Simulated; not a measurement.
# Zr8Mo4, r2SCAN: a self-consistent calculation at fixed positions

Program: an electronic-structure code (development build), plane waves with its own PAW datasets. The cell is a known structure type with other elements put in, at an estimated volume. It was generated, and needn't be a real material.

## Input

Lengths are in Å, energies in eV and positions fractional. Keys for the starting density, mixing and convergence are left out.

```yaml
crystal:
  lattice:
    - [3.23458222, 5.60246001, 0.0]
    - [-3.23458222, 5.60246001, 0.0]
    - [0.0, 0.0, 10.61495604]
  atoms:
    - { symbol: Zr, position: [0.17, 0.17, 0.25] }
    - { symbol: Zr, position: [0.83, 0.34, 0.75] }
    - { symbol: Zr, position: [0.66, 0.17, 0.25] }
    - { symbol: Zr, position: [0.83, 0.83, 0.75] }
    - { symbol: Zr, position: [0.17, 0.66, 0.25] }
    - { symbol: Zr, position: [0.34, 0.83, 0.75] }
    - { symbol: Mo, position: [0.3333, 0.3334, 0.07] }
    - { symbol: Mo, position: [0.6666, 0.6667, 0.57] }
    - { symbol: Mo, position: [0.3333, 0.3334, 0.43] }
    - { symbol: Mo, position: [0.6667, 0.6667, 0.93] }
    - { symbol: Zr, position: [0.0, 0.0, 0.0] }
    - { symbol: Zr, position: [0.0, 0.0, 0.5] }
kpoints:
  mp_grid: { grid: [3, 3, 2], shift: [0.0, 0.0, 0.0] }
magnetization:
  spin_polarized: false
scf:
  occupations: { method: fermi_dirac }
  lower_state_search: "off"
hamiltonian:
  pseudopotentials: { kind: paw }
  xc: r2scan
basis:
  ecutwfc: 500
```

## Result

- Free energy: -53411.6864 eV per cell, -4450.9739 eV per atom (its zero depends on the PAW datasets)
- Energy extrapolated to zero smearing: -53411.3359 eV per cell
- Valence electrons: 152
- k-points at the start of the run: 8
- Spin: not polarised

Electrons near each atom are the smooth valence density's integral over a sphere (radii in Å: Zr 1.40, Mo 1.40). The spheres may overlap, only waves up to 11 Å⁻¹ are summed, and the values aren't ionic charges.

| Atom | Electrons |
|---|---|
| Zr 1 | 10.13 |
| Zr 2 | 10.14 |
| Zr 3 | 10.13 |
| Zr 4 | 10.13 |
| Zr 5 | 10.14 |
| Zr 6 | 10.13 |
| Mo 7 | 12.49 |
| Mo 8 | 12.49 |
| Mo 9 | 12.49 |
| Mo 10 | 12.49 |
| Zr 11 | 9.73 |
| Zr 12 | 9.73 |

Long-wave Fourier components of the smooth valence density, as its integral over the cell times exp(-iG·r), in electrons:

| h k l | d, Å | Re | Im |
|---|---|---|---|
| 0 1 0 | 5.603 | 3.63 | 0.01 |
| 1 1 0 | 5.603 | 3.64 | 0.00 |
| 1 0 0 | 5.603 | 3.64 | 0.00 |
| 0 0 2 | 5.308 | -8.18 | 0.00 |
| 0 1 1 | 4.955 | -32.9 | 0.01 |
| 0 1 -1 | 4.955 | 32.9 | -0.01 |
| 1 0 1 | 4.955 | -32.9 | 0.00 |
| 1 0 -1 | 4.955 | 32.9 | 0.01 |
| 1 1 1 | 4.955 | 32.9 | 0.00 |
| 1 1 -1 | 4.955 | -32.9 | 0.01 |
| 0 1 2 | 3.853 | -3.57 | 0.00 |
| 0 1 -2 | 3.853 | -3.57 | 0.00 |
| 1 1 2 | 3.853 | -3.57 | 0.00 |
| 1 1 -2 | 3.853 | -3.56 | 0.01 |

This state isn't known to be the ground state.
